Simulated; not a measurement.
# Al2Se4Hg, a composed functional: a self-consistent calculation at fixed positions

Program: an electronic-structure code (development build), plane waves with its own PAW datasets. The cell is a known structure type with other elements put in, then strained and with its atoms displaced. It was generated, and needn't be a real material.

## Input

Lengths are in Å, energies in eV and positions fractional. Keys for the starting density, mixing and convergence are left out.

```yaml
crystal:
  lattice:
    - [0.016673, 5.387905, -0.002004]
    - [5.561401, 0.016673, 0.005417]
    - [2.783574, 2.704311, -5.687633]
  atoms:
    - { symbol: Al, position: [0.765295, 0.242277, 0.501318] }
    - { symbol: Se, position: [0.386051, 0.379295, 0.722764] }
    - { symbol: Se, position: [0.620256, 0.122147, 0.23369] }
    - { symbol: Se, position: [0.896384, 0.872462, 0.749523] }
    - { symbol: Se, position: [0.120536, 0.644558, 0.240726] }
    - { symbol: Hg, position: [0.975832, 0.995339, 0.998689] }
    - { symbol: Al, position: [0.519493, 0.478308, 0.002875] }
kpoints:
  mp_grid: { grid: [4, 4, 3], shift: [0.0, 0.5, 0.0] }
magnetization:
  spin_polarized: false
scf:
  occupations: { method: fermi_dirac }
  lower_state_search: "off"
hamiltonian:
  pseudopotentials: { kind: paw }
  xc: { exchange: r2scan, correlation: pbe }
basis:
  ecutwfc: 500
```

## Result

- Free energy: -36821.0123 eV per cell, -5260.1446 eV per atom (its zero depends on the PAW datasets)
- Energy extrapolated to zero smearing: -36821.0123 eV per cell
- Valence electrons: 90
- k-points at the start of the run: 24
- Spin: not polarised

Electrons near each atom are the smooth valence density's integral over a sphere (radii in Å: Al 1.40, Se 1.40, Hg 1.40). The spheres may overlap, only waves up to 11 Å⁻¹ are summed, and the values aren't ionic charges.

| Atom | Electrons |
|---|---|
| Al 1 | 2.13 |
| Se 2 | 15.20 |
| Se 3 | 15.44 |
| Se 4 | 15.41 |
| Se 5 | 15.26 |
| Hg 6 | 19.14 |
| Al 7 | 2.18 |

Long-wave Fourier components of the smooth valence density, as its integral over the cell times exp(-iG·r), in electrons:

| h k l | d, Å | Re | Im |
|---|---|---|---|
| 0 0 1 | 5.689 | 17.0 | 0.04 |
| 0 1 0 | 5.000 | 16.1 | 0.55 |
| 0 1 1 | 4.993 | 18.0 | 1.46 |
| 1 0 1 | 4.871 | 16.4 | 4.01 |
| 1 0 0 | 4.868 | 15.4 | 3.33 |
| 1 1 1 | 3.881 | 14.4 | 4.78 |
| 1 -1 0 | 3.858 | 14.5 | -2.79 |
| 1 1 0 | 3.208 | 17.1 | 47.8 |
| 1 1 2 | 3.205 | 18.6 | -42.3 |
| 1 -1 1 | 3.196 | 10.6 | 46.5 |
| 1 -1 -1 | 3.190 | 9.98 | -43.7 |
| 0 1 -1 | 3.136 | 13.6 | 2.83 |
| 0 1 2 | 3.131 | 8.10 | 0.09 |
| 1 0 2 | 3.103 | 9.52 | 6.34 |

This state isn't known to be the ground state.
